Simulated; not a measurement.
# S7P2Hg2, PBE: a self-consistent calculation at fixed positions

Program: an electronic-structure code (development build), plane waves with its own PAW datasets. The cell is a slab in vacuum. It was generated, and needn't be a real material.

## Input

Lengths are in Å, energies in eV and positions fractional. Keys for the starting density, mixing and convergence are left out.

```yaml
crystal:
  lattice:
    - [5.837189, 0.0, 0.0]
    - [-2.650993, 10.791836, 0.0]
    - [0.0, 0.0, 13.834042]
  atoms:
    - { symbol: S, position: [0.100738, 0.460958, 0.258525] }
    - { symbol: S, position: [0.911971, 0.07639, 0.145763] }
    - { symbol: S, position: [0.784762, 0.55276, 0.127634] }
    - { symbol: S, position: [0.193218, 0.334174, 0.019434] }
    - { symbol: P, position: [0.963831, 0.694942, 0.029215] }
    - { symbol: P, position: [0.174761, 0.197687, 0.117609] }
    - { symbol: Hg, position: [0.433298, 0.59482, 0.179457] }
    - { symbol: Hg, position: [0.060374, 0.921046, 0.257004] }
    - { symbol: S, position: [0.289243, 0.774683, 0.095197] }
    - { symbol: S, position: [0.401001, 0.078008, 0.021149] }
    - { symbol: S, position: [0.465374, 0.276084, 0.218064] }
kpoints:
  mp_grid: { grid: [3, 2, 1], shift: [0.5, 0.5, 0.0] }
magnetization:
  spin_polarized: false
scf:
  occupations: { method: fermi_dirac }
  lower_state_search: "off"
hamiltonian:
  pseudopotentials: { kind: paw }
  xc: pbe
basis:
  ecutwfc: 420
```

## Result

- Free energy: -35446.9542 eV per cell, -3222.4504 eV per atom (its zero depends on the PAW datasets)
- Energy extrapolated to zero smearing: -35446.7518 eV per cell
- Valence electrons: 92
- k-points at the start of the run: 3
- Spin: not polarised

Electrons near each atom are the smooth valence density's integral over a sphere (radii in Å: S 1.32, P 1.39, Hg 1.40). The spheres may overlap, only waves up to 11 Å⁻¹ are summed, and the values aren't ionic charges.

| Atom | Electrons |
|---|---|
| S 1 | 4.98 |
| S 2 | 5.60 |
| S 3 | 5.32 |
| S 4 | 5.26 |
| P 5 | 4.45 |
| P 6 | 5.46 |
| Hg 7 | 18.65 |
| Hg 8 | 18.47 |
| S 9 | 5.24 |
| S 10 | 4.90 |
| S 11 | 5.06 |

Long-wave Fourier components of the smooth valence density, as its integral over the cell times exp(-iG·r), in electrons:

| h k l | d, Å | Re | Im |
|---|---|---|---|
| 0 0 1 | 13.834 | 40.2 | -65.9 |
| 0 1 0 | 10.792 | -2.76 | 9.98 |
| 0 1 1 | 8.509 | 5.65 | 3.05 |
| 0 1 -1 | 8.509 | -16.6 | -1.20 |
| 0 0 2 | 6.917 | -24.7 | -36.6 |
| 0 1 2 | 5.824 | 4.30 | 0.81 |
| 0 1 -2 | 5.824 | -5.89 | -20.7 |
| 1 0 0 | 5.669 | 6.44 | -24.4 |
| 1 -1 0 | 5.598 | 21.0 | -3.32 |
| 0 2 0 | 5.396 | 11.9 | -7.23 |
| 1 0 1 | 5.245 | -20.3 | -15.8 |
| 1 0 -1 | 5.245 | 12.5 | -4.42 |
| 1 -1 1 | 5.189 | 3.72 | -17.7 |
| 1 -1 -1 | 5.189 | 5.84 | 21.0 |

This state isn't known to be the ground state.
